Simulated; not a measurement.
# F5SNaMnCs2, PBE +U: a self-consistent calculation at fixed positions

Program: an electronic-structure code (development build), plane waves with its own PAW datasets. The cell is a crystal's, with a point defect. It was generated, and needn't be a real material.

## Input

Lengths are in Å, energies in eV and positions fractional. Keys for the starting density, mixing and convergence are left out.

```yaml
crystal:
  lattice:
    - [-0.023421, 4.579862, 4.577688]
    - [4.569015, -0.000154, 4.55442]
    - [4.58196, 4.56954, -0.013098]
  atoms:
    - { symbol: F, position: [0.784807, 0.185339, 0.220283] }
    - { symbol: S, position: [0.217345, 0.789553, 0.227935] }
    - { symbol: F, position: [0.206735, 0.778662, 0.801131] }
    - { symbol: F, position: [0.795672, 0.247156, 0.76574] }
    - { symbol: F, position: [0.224565, 0.201484, 0.805238] }
    - { symbol: F, position: [0.78188, 0.776163, 0.219671] }
    - { symbol: Na, position: [0.490034, 0.501121, 0.489331] }
    - { symbol: Mn, position: [0.025946, 0.995012, 0.988546] }
    - { symbol: Cs, position: [0.280157, 0.247092, 0.25618] }
    - { symbol: Cs, position: [0.777265, 0.746995, 0.725922] }
kpoints:
  mp_grid: { grid: [4, 4, 4], shift: [0.5, 0.0, 0.5] }
magnetization:
  spin_polarized: true
scf:
  occupations: { method: cold, width: 0.0955 }
hamiltonian:
  pseudopotentials: { kind: paw }
  xc: pbe
  hubbard:
    projectors: all-electron-ortho-atomic
    sites: [{ species: Mn, l: d, u_eff: 4.75 }]
basis:
  ecutwfc: 420
```

## Result

- Free energy: -21675.3543 eV per cell, -2167.5354 eV per atom (its zero depends on the PAW datasets)
- Energy extrapolated to zero smearing: -21675.3516 eV per cell
- Valence electrons: 83
- k-points at the start of the run: 32
- Spin: collinear
- Total spin moment of the cell: about 3.0 μB

Electrons near each atom are the smooth valence density's integral over a sphere (radii in Å: F 0.96, S 1.32, Na 1.40, Mn 1.40, Cs 1.40). The spheres may overlap, only waves up to 11 Å⁻¹ are summed, and the values aren't ionic charges. The spin moments are the program's own, from other spheres that don't overlap.

| Atom | Electrons | Spin moment, μB |
|---|---|---|
| F 1 | 6.69 | -0.04 |
| S 2 | 5.59 | -0.22 |
| F 3 | 6.71 | -0.01 |
| F 4 | 6.68 | 0.00 |
| F 5 | 6.71 | -0.02 |
| F 6 | 6.66 | -0.04 |
| Na 7 | 8.25 | -0.01 |
| Mn 8 | 15.34 | 3.00 |
| Cs 9 | 6.71 | -0.01 |
| Cs 10 | 6.71 | -0.01 |

Eigenvalues of the Hubbard occupation matrices (spin up; spin down):

- Mn 8 3d: 0.59 0.72 0.99 0.99 1.00; 0.07 0.11 0.12 0.17 0.31

Long-wave Fourier components of the smooth valence density, as its integral over the cell times exp(-iG·r), in electrons:

| h k l | d, Å | Re | Im |
|---|---|---|---|
| 1 0 0 | 5.308 | 13.1 | -0.71 |
| 0 0 1 | 5.292 | 11.9 | 1.61 |
| 0 1 0 | 5.272 | 13.0 | -0.87 |
| 1 1 1 | 5.272 | 14.9 | -0.12 |
| 0 1 1 | 4.587 | 21.6 | -0.68 |
| 1 0 1 | 4.575 | 24.4 | 0.38 |
| 1 1 0 | 4.572 | 20.5 | -0.16 |
| 1 0 -1 | 3.251 | 12.2 | -6.54 |
| 1 -1 0 | 3.243 | 17.4 | -2.76 |
| 2 1 1 | 3.238 | 16.6 | 1.19 |
| 1 1 2 | 3.236 | 17.5 | 1.64 |
| 0 1 -1 | 3.231 | 17.0 | -0.09 |
| 1 2 1 | 3.226 | 12.6 | -4.72 |
| 1 -1 -1 | 2.773 | -0.98 | 0.62 |

This state isn't known to be the ground state.
